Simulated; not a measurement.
# H2S, r2SCAN: a self-consistent calculation at fixed positions

Program: an electronic-structure code (development build), plane waves with its own PAW datasets. The cell is a known structure type with other elements put in, at an estimated volume. It was generated, and needn't be a real material.

## Input

Lengths are in Å, energies in eV and positions fractional. Keys for the starting density, mixing and convergence are left out.

```yaml
crystal:
  lattice:
    - [0.0, 2.828375, 2.828375]
    - [2.828375, 0.0, 2.828375]
    - [2.828375, 2.828375, 0.0]
  atoms:
    - { symbol: H, position: [0.25, 0.25, 0.25] }
    - { symbol: H, position: [0.75, 0.75, 0.75] }
    - { symbol: S, position: [0.0, 0.0, 0.0] }
kpoints:
  mp_grid: { grid: [6, 6, 6], shift: [0.0, 0.0, 0.0] }
magnetization:
  spin_polarized: false
scf:
  occupations: { method: fermi_dirac }
  lower_state_search: "off"
hamiltonian:
  pseudopotentials: { kind: paw }
  xc: r2scan
basis:
  ecutwfc: 500
```

## Result

- Free energy: -933.1356 eV per cell, -311.0452 eV per atom (its zero depends on the PAW datasets)
- Energy extrapolated to zero smearing: -933.1126 eV per cell
- Valence electrons: 8
- k-points at the start of the run: 16
- Spin: not polarised

Electrons near each atom are the smooth valence density's integral over a sphere (radii in Å: H 0.66, S 1.32). The spheres may overlap, only waves up to 11 Å⁻¹ are summed, and the values aren't ionic charges.

| Atom | Electrons |
|---|---|
| H 1 | 0.37 |
| H 2 | 0.37 |
| S 3 | 4.82 |

Long-wave Fourier components of the smooth valence density, as its integral over the cell times exp(-iG·r), in electrons:

| h k l | d, Å | Re | Im |
|---|---|---|---|
| 0 1 0 | 3.266 | 2.85 | 0.00 |
| 1 0 0 | 3.266 | 2.85 | 0.00 |
| 1 1 1 | 3.266 | 2.85 | 0.00 |
| 0 0 1 | 3.266 | 2.85 | 0.00 |
| 0 1 1 | 2.828 | 1.28 | 0.00 |
| 1 0 1 | 2.828 | 1.28 | 0.00 |
| 1 1 0 | 2.828 | 1.28 | 0.00 |
| 1 2 1 | 2.000 | 1.29 | 0.00 |
| 2 1 1 | 2.000 | 1.29 | 0.00 |
| 0 1 -1 | 2.000 | 1.29 | 0.00 |
| 1 0 -1 | 2.000 | 1.29 | 0.00 |
| 1 1 2 | 2.000 | 1.29 | 0.00 |
| 1 -1 0 | 2.000 | 1.29 | 0.00 |
| 0 2 1 | 1.706 | 0.26 | 0.00 |

This state isn't known to be the ground state.
